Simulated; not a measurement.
# MgPbF6Sn, PBE: a self-consistent calculation at fixed positions

Program: an electronic-structure code (development build), plane waves with its own PAW datasets. The cell is a crystal's, with a point defect. It was generated, and needn't be a real material.

## Input

Lengths are in Å, energies in eV and positions fractional. Keys for the starting density, mixing and convergence are left out.

```yaml
crystal:
  lattice:
    - [2.782003, 4.876587, -0.028912]
    - [-2.63349, 4.790844, -0.041978]
    - [-2.671413, 1.532086, 4.875491]
  atoms:
    - { symbol: Mg, position: [0.023594, 0.00266, 0.971195] }
    - { symbol: Pb, position: [0.544304, 0.934278, 0.529095] }
    - { symbol: F, position: [0.237061, 0.824523, 0.769789] }
    - { symbol: F, position: [0.912697, 0.43352, 0.785545] }
    - { symbol: F, position: [0.636708, 0.113443, 0.756029] }
    - { symbol: F, position: [0.738878, 0.264292, 0.185096] }
    - { symbol: F, position: [0.105377, 0.490747, 0.270535] }
    - { symbol: F, position: [0.386338, 0.829297, 0.240886] }
    - { symbol: Sn, position: [0.79301, 0.522339, 0.291899] }
kpoints:
  mp_grid: { grid: [4, 5, 4], shift: [0.0, 0.0, 0.0] }
magnetization:
  spin_polarized: false
scf:
  occupations: { method: cold, width: 0.2361 }
  lower_state_search: "off"
hamiltonian:
  pseudopotentials: { kind: paw }
  xc: pbe
basis:
  ecutwfc: 420
```

## Result

- Free energy: -24704.5293 eV per cell, -2744.9477 eV per atom (its zero depends on the PAW datasets)
- Energy extrapolated to zero smearing: -24704.5293 eV per cell
- Valence electrons: 80
- k-points at the start of the run: 42
- Spin: not polarised

Electrons near each atom are the smooth valence density's integral over a sphere (radii in Å: Mg 1.40, Pb 1.40, F 0.96, Sn 1.40). The spheres may overlap, only waves up to 11 Å⁻¹ are summed, and the values aren't ionic charges.

| Atom | Electrons |
|---|---|
| Mg 1 | 9.86 |
| Pb 2 | 12.14 |
| F 3 | 6.72 |
| F 4 | 6.81 |
| F 5 | 6.72 |
| F 6 | 6.77 |
| F 7 | 6.96 |
| F 8 | 6.84 |
| Sn 9 | 13.55 |

Long-wave Fourier components of the smooth valence density, as its integral over the cell times exp(-iG·r), in electrons:

| h k l | d, Å | Re | Im |
|---|---|---|---|
| 0 0 1 | 4.893 | -0.55 | -6.50 |
| 1 1 0 | 4.610 | -1.47 | -16.4 |
| 1 0 0 | 4.547 | 2.58 | 11.8 |
| 0 1 1 | 4.428 | 2.81 | 12.1 |
| 1 0 -1 | 4.015 | 10.7 | -2.62 |
| 1 1 1 | 4.008 | 11.1 | 4.26 |
| 0 1 0 | 3.956 | 4.77 | 2.83 |
| 1 1 -1 | 2.944 | 25.7 | -3.39 |
| 1 0 1 | 2.909 | 17.0 | -2.96 |
| 0 1 2 | 2.867 | 17.4 | -4.60 |
| 2 1 0 | 2.807 | 7.48 | -8.39 |
| 1 2 1 | 2.731 | -2.71 | -3.75 |
| 1 -1 -1 | 2.707 | 8.93 | -4.25 |
| 1 0 -2 | 2.506 | -3.13 | -12.2 |

This state isn't known to be the ground state.
